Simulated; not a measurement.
# Te2LuGd, a composed functional: a self-consistent calculation at fixed positions

Program: an electronic-structure code (development build), plane waves with its own PAW datasets. The cell is a known structure type with other elements put in, then strained and with its atoms displaced. It was generated, and needn't be a real material.

## Input

Lengths are in Å, energies in eV and positions fractional. Keys for the starting density, mixing and convergence are left out.

```yaml
crystal:
  lattice:
    - [2.165985, 3.796737, 0.05518]
    - [-2.127001, 3.77423, -0.010205]
    - [0.105419, -2.476631, 7.819094]
  atoms:
    - { symbol: Te, position: [0.295558, 0.298262, 0.806283] }
    - { symbol: Te, position: [0.711872, 0.765376, 0.220364] }
    - { symbol: Lu, position: [0.488318, 0.523175, 0.492425] }
    - { symbol: Gd, position: [0.992628, 0.990906, 0.036607] }
kpoints:
  mp_grid: { grid: [5, 5, 3], shift: [0.5, 0.0, 0.0] }
magnetization:
  spin_polarized: false
scf:
  occupations: { method: fermi_dirac }
  lower_state_search: "off"
hamiltonian:
  pseudopotentials: { kind: paw }
  xc: { exchange: { b88: 0.59, slater: 0.41 }, correlation: lda }
basis:
  ecutwfc: 420
```

## Result

- Free energy: -37939.4840 eV per cell, -9484.8710 eV per atom (its zero depends on the PAW datasets)
- Energy extrapolated to zero smearing: -37939.0481 eV per cell
- Valence electrons: 75
- k-points at the start of the run: 38
- Spin: not polarised

Electrons near each atom are the smooth valence density's integral over a sphere (radii in Å: Te 1.40, Lu 1.40, Gd 1.40). The spheres may overlap, only waves up to 11 Å⁻¹ are summed, and the values aren't ionic charges.

| Atom | Electrons |
|---|---|
| Te 1 | 14.24 |
| Te 2 | 14.36 |
| Lu 3 | 22.64 |
| Gd 4 | 16.07 |

Long-wave Fourier components of the smooth valence density, as its integral over the cell times exp(-iG·r), in electrons:

| h k l | d, Å | Re | Im |
|---|---|---|---|
| 0 0 1 | 7.831 | 0.49 | -5.46 |
| 0 0 2 | 3.916 | 11.3 | -0.50 |
| 1 1 -1 | 3.730 | -5.04 | 6.10 |
| 1 0 0 | 3.721 | -12.4 | -0.70 |
| 0 1 0 | 3.660 | -8.67 | 3.88 |
| 1 1 0 | 3.615 | 11.0 | 4.45 |
| 0 1 -1 | 3.565 | 8.67 | 2.34 |
| 1 0 -1 | 3.539 | 8.62 | 2.47 |
| 1 0 1 | 3.208 | 45.7 | -1.72 |
| 1 1 -2 | 3.165 | 46.1 | 1.90 |
| 0 1 1 | 3.112 | 45.5 | -8.63 |
| 1 1 1 | 2.965 | -17.2 | 2.46 |
| 0 1 -2 | 2.945 | -15.2 | 9.50 |
| 1 0 -2 | 2.886 | -12.7 | 4.64 |

This state isn't known to be the ground state.
